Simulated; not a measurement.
# Te4P2In2, PBE with spin-orbit coupling: a self-consistent calculation at fixed positions

Program: an electronic-structure code (development build), plane waves with its own PAW datasets. The cell is a known structure type with other elements put in, at an estimated volume. It was generated, and needn't be a real material.

## Input

Lengths are in Å, energies in eV and positions fractional. Keys for the starting density, mixing and convergence are left out.

```yaml
crystal:
  lattice:
    - [0.0, 6.340832, 0.0]
    - [6.340832, 0.0, 0.0]
    - [3.170416, 3.170416, -6.262314]
  atoms:
    - { symbol: Te, position: [0.375, 0.375, 0.75] }
    - { symbol: Te, position: [0.625, 0.125, 0.25] }
    - { symbol: Te, position: [0.875, 0.875, 0.75] }
    - { symbol: Te, position: [0.125, 0.625, 0.25] }
    - { symbol: P, position: [0.0, 0.0, 0.0] }
    - { symbol: P, position: [0.75, 0.25, 0.5] }
    - { symbol: In, position: [0.5, 0.5, 0.0] }
    - { symbol: In, position: [0.25, 0.75, 0.5] }
kpoints:
  mp_grid: { grid: [3, 3, 3], shift: [0.0, 0.0, 0.5] }
magnetization:
  noncollinear: true
  spin_orbit: true
scf:
  occupations: { method: fermi_dirac }
hamiltonian:
  pseudopotentials: { kind: paw_fr }
  xc: pbe
basis:
  ecutwfc: 420
```

## Result

- Free energy: -40637.9888 eV per cell, -5079.7486 eV per atom (its zero depends on the PAW datasets)
- Energy extrapolated to zero smearing: -40637.9089 eV per cell
- Valence electrons: 100
- k-points at the start of the run: 6
- Spin: spinor wavefunctions, with every site's spin moment under 0.01 μB

Electrons near each atom are the smooth valence density's integral over a sphere (radii in Å: Te 1.40, P 1.39, In 1.40). The spheres may overlap, only waves up to 11 Å⁻¹ are summed, and the values aren't ionic charges.

| Atom | Electrons |
|---|---|
| Te 1 | 14.14 |
| Te 2 | 14.14 |
| Te 3 | 14.14 |
| Te 4 | 14.14 |
| P 5 | 4.23 |
| P 6 | 4.23 |
| In 7 | 11.60 |
| In 8 | 11.60 |

Long-wave Fourier components of the smooth valence density, as its integral over the cell times exp(-iG·r), in electrons:

| h k l | d, Å | Re | Im |
|---|---|---|---|
| 0 1 0 | 5.657 | -7.07 | 7.07 |
| 0 1 1 | 5.657 | -7.07 | -7.07 |
| 1 0 0 | 5.657 | -7.07 | -7.07 |
| 1 0 1 | 5.657 | -7.07 | 7.07 |
| 1 1 0 | 3.646 | 22.4 | 43.5 |
| 1 1 2 | 3.646 | 22.4 | -43.5 |
| 1 -1 1 | 3.646 | 22.4 | 43.5 |
| 1 -1 -1 | 3.646 | 22.4 | -43.5 |
| 0 1 2 | 3.487 | -6.18 | 6.18 |
| 0 1 -1 | 3.487 | -6.18 | -6.18 |
| 1 0 2 | 3.487 | -6.18 | -6.18 |
| 1 0 -1 | 3.487 | -6.18 | 6.18 |
| 0 2 1 | 3.170 | -19.6 | 0.00 |
| 2 0 1 | 3.170 | -19.6 | 0.00 |

This state isn't known to be the ground state.
